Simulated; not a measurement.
# Yb4In2Ge4, a composed functional: a self-consistent calculation at fixed positions

Program: an electronic-structure code (development build), plane waves with its own PAW datasets. The cell is a slab in vacuum. It was generated, and needn't be a real material.

## Input

Lengths are in Å, energies in eV and positions fractional. Keys for the starting density, mixing and convergence are left out.

```yaml
crystal:
  lattice:
    - [7.190628, 0.0, 0.0]
    - [-0.070517, 4.261524, 0.0]
    - [0.0, 0.0, 23.10033653]
  atoms:
    - { symbol: Yb, position: [0.677269, 0.51221, 0.47421714] }
    - { symbol: Yb, position: [0.162311, 0.531665, 0.52140989] }
    - { symbol: Yb, position: [0.328315, 0.527937, 0.36796001] }
    - { symbol: Yb, position: [0.834314, 0.53196, 0.63203999] }
    - { symbol: In, position: [0.001832, 0.999743, 0.42240873] }
    - { symbol: In, position: [0.498578, 0.03668, 0.57764312] }
    - { symbol: Ge, position: [0.88203, 0.016063, 0.53879132] }
    - { symbol: Ge, position: [0.376661, 0.018936, 0.46458158] }
    - { symbol: Ge, position: [0.113112, 0.022049, 0.61450905] }
    - { symbol: Ge, position: [0.612873, 0.020943, 0.38709813] }
kpoints:
  mp_grid: { grid: [3, 4, 1], shift: [0.5, 0.5, 0.0] }
magnetization:
  spin_polarized: false
scf:
  occupations: { method: cold, width: 0.0116 }
  lower_state_search: "off"
hamiltonian:
  pseudopotentials: { kind: paw }
  xc: { exchange: { pbe: 0.52, rpw86: 0.48 }, correlation: lyp }
efield:
  axis: 3
  dipole_correction: true
basis:
  ecutwfc: 420
```

## Result

- Free energy: -83747.7164 eV per cell, -8374.7716 eV per atom (its zero depends on the PAW datasets)
- Energy extrapolated to zero smearing: -83747.7162 eV per cell
- Valence electrons: 178
- k-points at the start of the run: 6
- Spin: not polarised

Electrons near each atom are the smooth valence density's integral over a sphere (radii in Å: Yb 1.40, In 1.40, Ge 1.40). The spheres may overlap, only waves up to 11 Å⁻¹ are summed, and the values aren't ionic charges.

| Atom | Electrons |
|---|---|
| Yb 1 | 22.11 |
| Yb 2 | 22.12 |
| Yb 3 | 22.03 |
| Yb 4 | 22.04 |
| In 5 | 11.48 |
| In 6 | 11.46 |
| Ge 7 | 13.20 |
| Ge 8 | 13.18 |
| Ge 9 | 13.00 |
| Ge 10 | 13.00 |

Long-wave Fourier components of the smooth valence density, as its integral over the cell times exp(-iG·r), in electrons:

| h k l | d, Å | Re | Im |
|---|---|---|---|
| 0 0 1 | 23.100 | -150 | -0.25 |
| 0 0 2 | 11.550 | 82.4 | 0.66 |
| 0 0 3 | 7.700 | -13.2 | -1.24 |
| 1 0 0 | 7.190 | 2.83 | 0.02 |
| 1 0 1 | 6.865 | -17.7 | 25.1 |
| 1 0 -1 | 6.865 | 12.7 | -25.4 |
| 1 0 2 | 6.104 | 19.2 | -35.3 |
| 1 0 -2 | 6.104 | -15.8 | 35.8 |
| 0 0 4 | 5.775 | -24.1 | 1.80 |
| 1 0 3 | 5.255 | -5.02 | 26.6 |
| 1 0 -3 | 5.255 | 3.02 | -26.8 |
| 0 0 5 | 4.620 | 19.7 | -2.09 |
| 1 0 4 | 4.502 | -15.5 | -7.83 |
| 1 0 -4 | 4.502 | 17.1 | 6.81 |

This state isn't known to be the ground state.
